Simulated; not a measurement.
# ReAg2Cl6, a composed functional: a self-consistent calculation at fixed positions

Program: an electronic-structure code (development build), plane waves with its own PAW datasets. The cell matches entry 4508861 of the Crystallography Open Database, at 0.976 times its volume per atom.

## Input

Lengths are in Å, energies in eV and positions fractional. Keys for the starting density, mixing and convergence are left out.

```yaml
crystal:
  lattice:
    - [6.520365, 0.0, 0.0]
    - [-3.260183, 5.646807, 0.0]
    - [-3.260183, 1.882269, 5.532088]
  atoms:
    - { symbol: Re, position: [0.5, 0.5, 0.5001] }
    - { symbol: Ag, position: [0.7657, 0.2343, 0.297] }
    - { symbol: Ag, position: [0.2343, 0.7657, 0.703] }
    - { symbol: Cl, position: [0.37217, 0.26833, 0.25641] }
    - { symbol: Cl, position: [0.73167, 0.84743, 0.25641] }
    - { symbol: Cl, position: [0.15257, 0.62783, 0.25641] }
    - { symbol: Cl, position: [0.62783, 0.73167, 0.74359] }
    - { symbol: Cl, position: [0.26833, 0.15257, 0.74359] }
    - { symbol: Cl, position: [0.84743, 0.37217, 0.74359] }
kpoints:
  mp_grid: { grid: [4, 4, 3], shift: [0.5, 0.5, 0.0] }
magnetization:
  spin_polarized: false
scf:
  occupations: { method: fermi_dirac }
  lower_state_search: "off"
hamiltonian:
  pseudopotentials: { kind: paw }
  xc: { exchange: r2scan, correlation: pbe }
basis:
  ecutwfc: 500
```

## Result

- Free energy: -32593.7386 eV per cell, -3621.5265 eV per atom (its zero depends on the PAW datasets)
- Energy extrapolated to zero smearing: -32593.6013 eV per cell
- Valence electrons: 95
- k-points at the start of the run: 24
- Spin: not polarised

Electrons near each atom are the smooth valence density's integral over a sphere (radii in Å: Re 1.40, Ag 1.40, Cl 1.28). The spheres may overlap, only waves up to 11 Å⁻¹ are summed, and the values aren't ionic charges.

| Atom | Electrons |
|---|---|
| Re 1 | 13.71 |
| Ag 2 | 17.88 |
| Ag 3 | 17.88 |
| Cl 4 | 6.31 |
| Cl 5 | 6.31 |
| Cl 6 | 6.31 |
| Cl 7 | 6.31 |
| Cl 8 | 6.31 |
| Cl 9 | 6.31 |

Long-wave Fourier components of the smooth valence density, as its integral over the cell times exp(-iG·r), in electrons:

| h k l | d, Å | Re | Im |
|---|---|---|---|
| 0 0 1 | 5.532 | -23.2 | 0.01 |
| 0 1 0 | 5.346 | -11.4 | 0.00 |
| 1 -1 -1 | 5.346 | -11.4 | -0.01 |
| 1 0 0 | 5.346 | -11.4 | 0.00 |
| 0 1 1 | 4.668 | -13.9 | -0.01 |
| 1 -1 0 | 4.668 | -13.9 | 0.00 |
| 1 0 -1 | 4.668 | -13.9 | 0.01 |
| 0 1 -1 | 3.344 | 29.7 | 0.01 |
| 1 -1 -2 | 3.344 | 29.8 | 0.01 |
| 1 0 1 | 3.344 | 29.7 | -0.01 |
| 1 -2 -1 | 3.260 | 25.3 | 0.01 |
| 1 1 0 | 3.260 | 25.3 | 0.00 |
| 2 -1 -1 | 3.260 | 25.3 | 0.01 |
| 0 1 2 | 2.861 | 5.10 | 0.01 |

This state isn't known to be the ground state.
